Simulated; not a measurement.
# F6NaMnCs2, a composed functional: a self-consistent calculation at fixed positions

Program: an electronic-structure code (development build), plane waves with its own PAW datasets. The cell is strained, with displaced atoms. It was generated, and needn't be a real material.

## Input

Lengths are in Å, energies in eV and positions fractional. Keys for the starting density, mixing and convergence are left out.

```yaml
crystal:
  lattice:
    - [-0.179839, 4.345763, 4.461909]
    - [4.485501, -0.093094, 4.375164]
    - [4.477592, 4.25111, -0.085185]
  atoms:
    - { symbol: F, position: [0.785283, 0.20637, 0.248742] }
    - { symbol: F, position: [0.229245, 0.760615, 0.229906] }
    - { symbol: F, position: [0.214547, 0.791278, 0.794863] }
    - { symbol: F, position: [0.789467, 0.148132, 0.835843] }
    - { symbol: F, position: [0.190145, 0.213, 0.817031] }
    - { symbol: F, position: [0.770226, 0.80385, 0.218736] }
    - { symbol: Na, position: [0.513675, 0.509816, 0.496167] }
    - { symbol: Mn, position: [0.995394, 0.008654, 0.022483] }
    - { symbol: Cs, position: [0.232258, 0.239726, 0.260311] }
    - { symbol: Cs, position: [0.754243, 0.744078, 0.731804] }
kpoints:
  mp_grid: { grid: [4, 4, 4], shift: [0.0, 0.0, 0.5] }
magnetization:
  spin_polarized: false
scf:
  occupations: { method: fermi_dirac }
  lower_state_search: "off"
hamiltonian:
  pseudopotentials: { kind: paw }
  xc: { exchange: r2scan, correlation: pbesol }
basis:
  ecutwfc: 500
```

## Result

- Free energy: -21667.6789 eV per cell, -2166.7679 eV per atom (its zero depends on the PAW datasets)
- Energy extrapolated to zero smearing: -21667.5246 eV per cell
- Valence electrons: 84
- k-points at the start of the run: 32
- Spin: not polarised

Electrons near each atom are the smooth valence density's integral over a sphere (radii in Å: F 0.96, Na 1.40, Mn 1.40, Cs 1.40). The spheres may overlap, only waves up to 11 Å⁻¹ are summed, and the values aren't ionic charges.

| Atom | Electrons |
|---|---|
| F 1 | 6.76 |
| F 2 | 6.75 |
| F 3 | 6.73 |
| F 4 | 6.81 |
| F 5 | 6.79 |
| F 6 | 6.76 |
| Na 7 | 8.15 |
| Mn 8 | 15.91 |
| Cs 9 | 6.71 |
| Cs 10 | 6.71 |

Long-wave Fourier components of the smooth valence density, as its integral over the cell times exp(-iG·r), in electrons:

| h k l | d, Å | Re | Im |
|---|---|---|---|
| 1 0 0 | 5.281 | 14.5 | 1.30 |
| 0 1 0 | 5.152 | 16.7 | 1.05 |
| 0 0 1 | 5.134 | 13.8 | -3.66 |
| 1 1 1 | 5.010 | 12.5 | -1.50 |
| 0 1 1 | 4.566 | 22.6 | -3.02 |
| 1 1 0 | 4.459 | 23.3 | -0.23 |
| 1 0 1 | 4.342 | 23.9 | -1.16 |
| 1 0 -1 | 3.252 | 15.2 | -0.95 |
| 1 -1 0 | 3.215 | 16.0 | 6.09 |
| 1 2 1 | 3.131 | 13.9 | 3.10 |
| 0 1 -1 | 3.112 | 17.5 | -2.61 |
| 2 1 1 | 3.110 | 13.9 | -3.70 |
| 1 1 2 | 3.082 | 13.9 | 0.00 |
| 1 -1 -1 | 2.797 | 0.99 | 2.24 |

This state isn't known to be the ground state.
